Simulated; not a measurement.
# Pt2S2Cr, PBE: a self-consistent calculation at fixed positions

Program: an electronic-structure code (development build), plane waves with its own PAW datasets. The cell is a known structure type with other elements put in, then strained and with its atoms displaced. It was generated, and needn't be a real material.

## Input

Lengths are in Å, energies in eV and positions fractional. Keys for the starting density, mixing and convergence are left out.

```yaml
crystal:
  lattice:
    - [-0.082976, 3.638921, 0.006232]
    - [3.654817, -0.082976, -0.062609]
    - [1.891342, 1.767479, -6.110903]
  atoms:
    - { symbol: Pt, position: [0.740829, 0.237088, 0.491392] }
    - { symbol: Pt, position: [0.230693, 0.755296, 0.502114] }
    - { symbol: S, position: [0.355826, 0.374858, 0.279957] }
    - { symbol: S, position: [0.646471, 0.636016, 0.719305] }
    - { symbol: Cr, position: [0.010379, 0.98072, 0.001112] }
kpoints:
  mp_grid: { grid: [5, 5, 3], shift: [0.5, 0.5, 0.5] }
magnetization:
  spin_polarized: false
scf:
  occupations: { method: fermi_dirac }
  lower_state_search: "off"
hamiltonian:
  pseudopotentials: { kind: paw }
  xc: pbe
basis:
  ecutwfc: 420
```

## Result

- Free energy: -30220.4171 eV per cell, -6044.0834 eV per atom (its zero depends on the PAW datasets)
- Energy extrapolated to zero smearing: -30220.2619 eV per cell
- Valence electrons: 62
- k-points at the start of the run: 38
- Spin: not polarised

Electrons near each atom are the smooth valence density's integral over a sphere (radii in Å: Pt 1.40, S 1.32, Cr 1.40). The spheres may overlap, only waves up to 11 Å⁻¹ are summed, and the values aren't ionic charges.

| Atom | Electrons |
|---|---|
| Pt 1 | 17.89 |
| Pt 2 | 17.89 |
| S 3 | 6.03 |
| S 4 | 5.98 |
| Cr 5 | 12.66 |

Long-wave Fourier components of the smooth valence density, as its integral over the cell times exp(-iG·r), in electrons:

| h k l | d, Å | Re | Im |
|---|---|---|---|
| 0 0 1 | 6.080 | -20.7 | -0.73 |
| 0 1 1 | 3.530 | 4.07 | 1.20 |
| 1 0 0 | 3.486 | 6.99 | -0.56 |
| 1 0 1 | 3.482 | 5.93 | -0.71 |
| 0 1 0 | 3.464 | 7.12 | 1.43 |
| 0 0 2 | 3.040 | 26.4 | 0.74 |
| 0 1 2 | 2.760 | 15.2 | 1.01 |
| 1 0 -1 | 2.710 | 11.1 | -0.62 |
| 1 0 2 | 2.704 | 11.5 | -0.78 |
| 0 1 -1 | 2.667 | 11.5 | 0.99 |
| 1 -1 0 | 2.637 | -6.55 | -2.74 |
| 1 1 1 | 2.520 | -6.08 | -2.16 |
| 1 -1 -1 | 2.443 | 24.2 | -0.68 |
| 1 -1 1 | 2.396 | 24.3 | -0.08 |

This state isn't known to be the ground state.
